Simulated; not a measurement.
# SmS2RbCo, r2SCAN: a self-consistent calculation at fixed positions

Program: an electronic-structure code (development build), plane waves with its own PAW datasets. The cell is a crystal's, with a point defect. It was generated, and needn't be a real material.

## Input

Lengths are in Å, energies in eV and positions fractional. Keys for the starting density, mixing and convergence are left out.

```yaml
crystal:
  lattice:
    - [2.013867, 3.86014, -0.039197]
    - [-2.131353, 3.92797, -0.026202]
    - [0.015241, -2.665544, 8.094431]
  atoms:
    - { symbol: Sm, position: [0.510753, 0.536882, 0.506227] }
    - { symbol: S, position: [0.229981, 0.230149, 0.693992] }
    - { symbol: S, position: [0.737646, 0.788301, 0.294825] }
    - { symbol: Rb, position: [0.003567, 0.001254, 0.009041] }
    - { symbol: Co, position: [0.82173, 0.898652, 0.642281] }
kpoints:
  mp_grid: { grid: [5, 5, 3], shift: [0.5, 0.5, 0.0] }
magnetization:
  spin_polarized: false
scf:
  occupations: { method: fermi_dirac }
  lower_state_search: standard
hamiltonian:
  pseudopotentials: { kind: paw }
  xc: r2scan
basis:
  ecutwfc: 500
```

## Result

- Free energy: -18479.0818 eV per cell, -3695.8164 eV per atom (its zero depends on the PAW datasets)
- Energy extrapolated to zero smearing: -18478.9122 eV per cell
- Valence electrons: 54
- k-points at the start of the run: 38
- Spin: not polarised

Electrons near each atom are the smooth valence density's integral over a sphere (radii in Å: Sm 1.40, S 1.32, Rb 1.40, Co 1.39). The spheres may overlap, only waves up to 11 Å⁻¹ are summed, and the values aren't ionic charges.

| Atom | Electrons |
|---|---|
| Sm 1 | 13.76 |
| S 2 | 5.43 |
| S 3 | 5.26 |
| Rb 4 | 7.48 |
| Co 5 | 16.70 |

Long-wave Fourier components of the smooth valence density, as its integral over the cell times exp(-iG·r), in electrons:

| h k l | d, Å | Re | Im |
|---|---|---|---|
| 0 0 1 | 8.072 | -20.1 | 12.5 |
| 0 0 2 | 4.036 | 7.00 | -15.9 |
| 1 1 -1 | 3.853 | 8.43 | -3.78 |
| 1 1 0 | 3.687 | 5.41 | 10.1 |
| 0 1 0 | 3.663 | 7.65 | 10.5 |
| 1 0 0 | 3.564 | 1.15 | 13.0 |
| 0 1 -1 | 3.546 | 7.57 | -14.7 |
| 1 0 -1 | 3.473 | 14.3 | -12.8 |
| 1 1 -2 | 3.300 | 7.39 | -6.98 |
| 0 1 1 | 3.158 | 5.71 | 0.39 |
| 1 0 1 | 3.083 | 5.84 | -3.57 |
| 1 1 1 | 3.009 | -9.56 | -6.84 |
| 0 1 -2 | 2.947 | -11.7 | 9.68 |
| 1 0 -2 | 2.914 | -13.8 | 3.21 |

This state isn't known to be the ground state.
